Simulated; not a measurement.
# Os4Se8CdN2Cl2, PBE: a self-consistent calculation at fixed positions

Program: an electronic-structure code (development build), plane waves with its own PAW datasets. The cell is a stack of two films. It was generated, and needn't be a real material.

## Input

Lengths are in Å, energies in eV and positions fractional. Keys for the starting density, mixing and convergence are left out.

```yaml
crystal:
  lattice:
    - [6.865234, -0.043818, -0.109897]
    - [-0.001642, -5.816588, 0.036928]
    - [-0.138374, -0.055284, 8.729912]
  atoms:
    - { symbol: Os, position: [0.417045, 0.136735, 0.208681] }
    - { symbol: Os, position: [0.909464, 0.135713, 0.206903] }
    - { symbol: Os, position: [0.174028, 0.625375, 0.491772] }
    - { symbol: Os, position: [0.664118, 0.629473, 0.485374] }
    - { symbol: Se, position: [0.919486, 0.511103, 0.090167] }
    - { symbol: Se, position: [0.303192, 0.743599, 0.215258] }
    - { symbol: Se, position: [0.778765, 0.236114, 0.494349] }
    - { symbol: Se, position: [0.660829, 0.021316, 0.062119] }
    - { symbol: Se, position: [0.912291, 0.746232, 0.346215] }
    - { symbol: Se, position: [0.526885, 0.507587, 0.21894] }
    - { symbol: Se, position: [0.548564, 0.007581, 0.486618] }
    - { symbol: Se, position: [0.1641, 0.235442, 0.359705] }
    - { symbol: Cd, position: [0.408006, 0.059016, 0.882777] }
    - { symbol: "N", position: [0.157627, 0.302556, 0.878508] }
    - { symbol: "N", position: [0.651098, 0.811492, 0.881128] }
    - { symbol: Cl, position: [0.62785, 0.28227, 0.691875] }
    - { symbol: Cl, position: [0.179544, 0.82401, 0.696196] }
kpoints:
  mp_grid: { grid: [3, 3, 2], shift: [0.0, 0.5, 0.5] }
magnetization:
  spin_polarized: false
scf:
  occupations: { method: fermi_dirac }
  lower_state_search: "off"
hamiltonian:
  pseudopotentials: { kind: paw }
  xc: pbe
basis:
  ecutwfc: 420
```

## Result

- Free energy: -100450.7820 eV per cell, -5908.8695 eV per atom (its zero depends on the PAW datasets)
- Energy extrapolated to zero smearing: -100450.5795 eV per cell
- Valence electrons: 236
- k-points at the start of the run: 9
- Spin: not polarised

Electrons near each atom are the smooth valence density's integral over a sphere (radii in Å: Os 1.40, Se 1.40, Cd 1.40, N 1.02, Cl 1.28). The spheres may overlap, only waves up to 11 Å⁻¹ are summed, and the values aren't ionic charges.

| Atom | Electrons |
|---|---|
| Os 1 | 15.37 |
| Os 2 | 15.25 |
| Os 3 | 14.97 |
| Os 4 | 15.11 |
| Se 5 | 14.89 |
| Se 6 | 15.52 |
| Se 7 | 15.85 |
| Se 8 | 15.90 |
| Se 9 | 15.66 |
| Se 10 | 15.66 |
| Se 11 | 15.64 |
| Se 12 | 15.59 |
| Cd 13 | 19.01 |
| N 14 | 4.26 |
| N 15 | 4.47 |
| Cl 16 | 6.49 |
| Cl 17 | 6.37 |

Long-wave Fourier components of the smooth valence density, as its integral over the cell times exp(-iG·r), in electrons:

| h k l | d, Å | Re | Im |
|---|---|---|---|
| 0 0 1 | 8.726 | -20.6 | -68.8 |
| 1 0 0 | 6.863 | -23.5 | 10.9 |
| 0 1 0 | 5.816 | 18.5 | -8.85 |
| 1 0 -1 | 5.480 | -14.0 | 4.19 |
| 1 0 1 | 5.313 | -6.63 | -16.8 |
| 0 1 1 | 4.869 | 17.3 | 0.89 |
| 0 1 -1 | 4.811 | 15.1 | -21.4 |
| 1 1 0 | 4.451 | -23.3 | 3.93 |
| 1 -1 0 | 4.423 | -36.1 | -6.05 |
| 0 0 2 | 4.363 | 7.02 | 6.32 |
| 1 -1 -1 | 3.994 | -14.6 | 9.86 |
| 1 1 -1 | 3.982 | -19.9 | 5.21 |
| 1 1 1 | 3.948 | -19.9 | -13.2 |
| 1 -1 1 | 3.898 | 4.74 | -15.2 |

This state isn't known to be the ground state.
